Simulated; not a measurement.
# Rh3Pa, a composed functional: a self-consistent calculation at fixed positions

Program: an electronic-structure code (development build), plane waves with its own PAW datasets. The cell matches entry 1523566 of the Crystallography Open Database, at 0.997 times its volume per atom.

## Input

Lengths are in Å, energies in eV and positions fractional. Keys for the starting density, mixing and convergence are left out.

```yaml
crystal:
  lattice:
    - [4.03331, 0.0, 0.0]
    - [0.0, 4.03331, 0.0]
    - [0.0, 0.0, 4.03331]
  atoms:
    - { symbol: Rh, position: [0.0, 0.5, 0.5] }
    - { symbol: Rh, position: [0.5, 0.0, 0.5] }
    - { symbol: Rh, position: [0.5, 0.5, 0.0] }
    - { symbol: Pa, position: [0.0, 0.0, 0.0] }
kpoints:
  mp_grid: { grid: [3, 3, 3], shift: [0, 0, 0] }
magnetization:
  spin_polarized: false
scf:
  occupations: { method: gaussian, width: 0.0218 }
hamiltonian:
  pseudopotentials: { kind: paw }
  xc:
    exchange: pbe
    correlation: pbe
    exx: { coeff: 0.279, omega: 0.204 }
basis:
  ecutwfc: 420
```

## Result

The hybrid ran on the mesh above. Its free energy and density were then corrected to a 5×5×5 mesh, by adding the change that a PBE run showed between the two meshes.

- Free energy: -32867.9792 eV per cell, -8216.9948 eV per atom (its zero depends on the PAW datasets)
- Valence electrons: 64
- k-points at the start of the run: 4
- Spin: not polarised

Electrons near each atom are the smooth valence density's integral over a sphere (radii in Å: Rh 1.40, Pa 1.40). The spheres may overlap, only waves up to 11 Å⁻¹ are summed, and the values aren't ionic charges.

| Atom | Electrons |
|---|---|
| Rh 1 | 16.47 |
| Rh 2 | 16.47 |
| Rh 3 | 16.47 |
| Pa 4 | 9.79 |

Long-wave Fourier components of the smooth valence density, as its integral over the cell times exp(-iG·r), in electrons:

| h k l | d, Å | Re | Im |
|---|---|---|---|
| 0 0 1 | 4.033 | -6.01 | 0.00 |
| 0 1 0 | 4.033 | -6.01 | 0.00 |
| 1 0 0 | 4.033 | -6.01 | 0.00 |
| 0 1 1 | 2.852 | -6.13 | 0.00 |
| 0 1 -1 | 2.852 | -6.13 | 0.00 |
| 1 0 1 | 2.852 | -6.13 | 0.00 |
| 1 0 -1 | 2.852 | -6.13 | 0.00 |
| 1 1 0 | 2.852 | -6.13 | 0.00 |
| 1 -1 0 | 2.852 | -6.13 | 0.00 |
| 1 1 1 | 2.329 | 27.2 | 0.00 |
| 1 1 -1 | 2.329 | 27.2 | 0.00 |
| 1 -1 1 | 2.329 | 27.2 | 0.00 |
| 1 -1 -1 | 2.329 | 27.2 | 0.00 |
| 0 0 2 | 2.017 | 21.7 | 0.00 |

This state isn't known to be the ground state.
